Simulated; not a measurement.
# Zr2O8Ge2, r2SCAN: a self-consistent calculation at fixed positions

Program: an electronic-structure code (development build), plane waves with its own PAW datasets. The cell matches entry 1542115 of the Crystallography Open Database, at 1.020 times its volume per atom.

## Input

Lengths are in Å, energies in eV and positions fractional. Keys for the starting density, mixing and convergence are left out.

```yaml
crystal:
  lattice:
    - [0.0, 4.897956, 0.0]
    - [4.897956, 0.0, 0.0]
    - [2.448978, 2.448978, -5.309642]
  atoms:
    - { symbol: Zr, position: [0.5, 0.5, 0.0] }
    - { symbol: Zr, position: [0.25, 0.75, 0.5] }
    - { symbol: O, position: [0.2548, 0.3486, 0.8356] }
    - { symbol: O, position: [0.0986, 0.1596, 0.3356] }
    - { symbol: O, position: [0.9096, 0.8158, 0.8356] }
    - { symbol: O, position: [0.5658, 0.5048, 0.3356] }
    - { symbol: O, position: [0.4952, 0.9014, 0.6644] }
    - { symbol: O, position: [0.6514, 0.0904, 0.1644] }
    - { symbol: O, position: [0.8404, 0.4342, 0.6644] }
    - { symbol: O, position: [0.1842, 0.7452, 0.1644] }
    - { symbol: Ge, position: [0.0, 0.0, 0.0] }
    - { symbol: Ge, position: [0.75, 0.25, 0.5] }
kpoints:
  mp_grid: { grid: [4, 4, 4], shift: [0.0, 0.0, 0.0] }
magnetization:
  spin_polarized: false
scf:
  occupations: { method: fermi_dirac }
  lower_state_search: "off"
hamiltonian:
  pseudopotentials: { kind: paw }
  xc: r2scan
basis:
  ecutwfc: 500
```

## Result

- Free energy: -21557.3313 eV per cell, -1796.4443 eV per atom (its zero depends on the PAW datasets)
- Energy extrapolated to zero smearing: -21557.3313 eV per cell
- Valence electrons: 100
- k-points at the start of the run: 14
- Spin: not polarised

Electrons near each atom are the smooth valence density's integral over a sphere (radii in Å: Zr 1.40, O 0.95, Ge 1.40). The spheres may overlap, only waves up to 11 Å⁻¹ are summed, and the values aren't ionic charges.

| Atom | Electrons |
|---|---|
| Zr 1 | 10.03 |
| Zr 2 | 10.03 |
| O 3 | 5.84 |
| O 4 | 5.84 |
| O 5 | 5.84 |
| O 6 | 5.84 |
| O 7 | 5.84 |
| O 8 | 5.84 |
| O 9 | 5.84 |
| O 10 | 5.84 |
| Ge 11 | 14.64 |
| Ge 12 | 14.64 |

Long-wave Fourier components of the smooth valence density, as its integral over the cell times exp(-iG·r), in electrons:

| h k l | d, Å | Re | Im |
|---|---|---|---|
| 0 1 0 | 4.448 | 3.49 | -3.49 |
| 0 1 1 | 4.448 | 3.49 | 3.49 |
| 1 0 0 | 4.448 | 3.49 | 3.49 |
| 1 0 1 | 4.448 | 3.49 | -3.49 |
| 1 1 0 | 2.901 | 28.8 | 0.00 |
| 1 1 2 | 2.901 | 28.8 | 0.00 |
| 1 -1 1 | 2.901 | 28.8 | 0.00 |
| 1 -1 -1 | 2.901 | 28.8 | 0.00 |
| 0 1 2 | 2.869 | 8.82 | -8.82 |
| 0 1 -1 | 2.869 | 8.82 | 8.82 |
| 1 0 2 | 2.869 | 8.82 | 8.82 |
| 1 0 -1 | 2.869 | 8.82 | -8.82 |
| 0 0 2 | 2.655 | 12.0 | 0.00 |
| 0 2 1 | 2.449 | 1.84 | 0.00 |

This state isn't known to be the ground state.
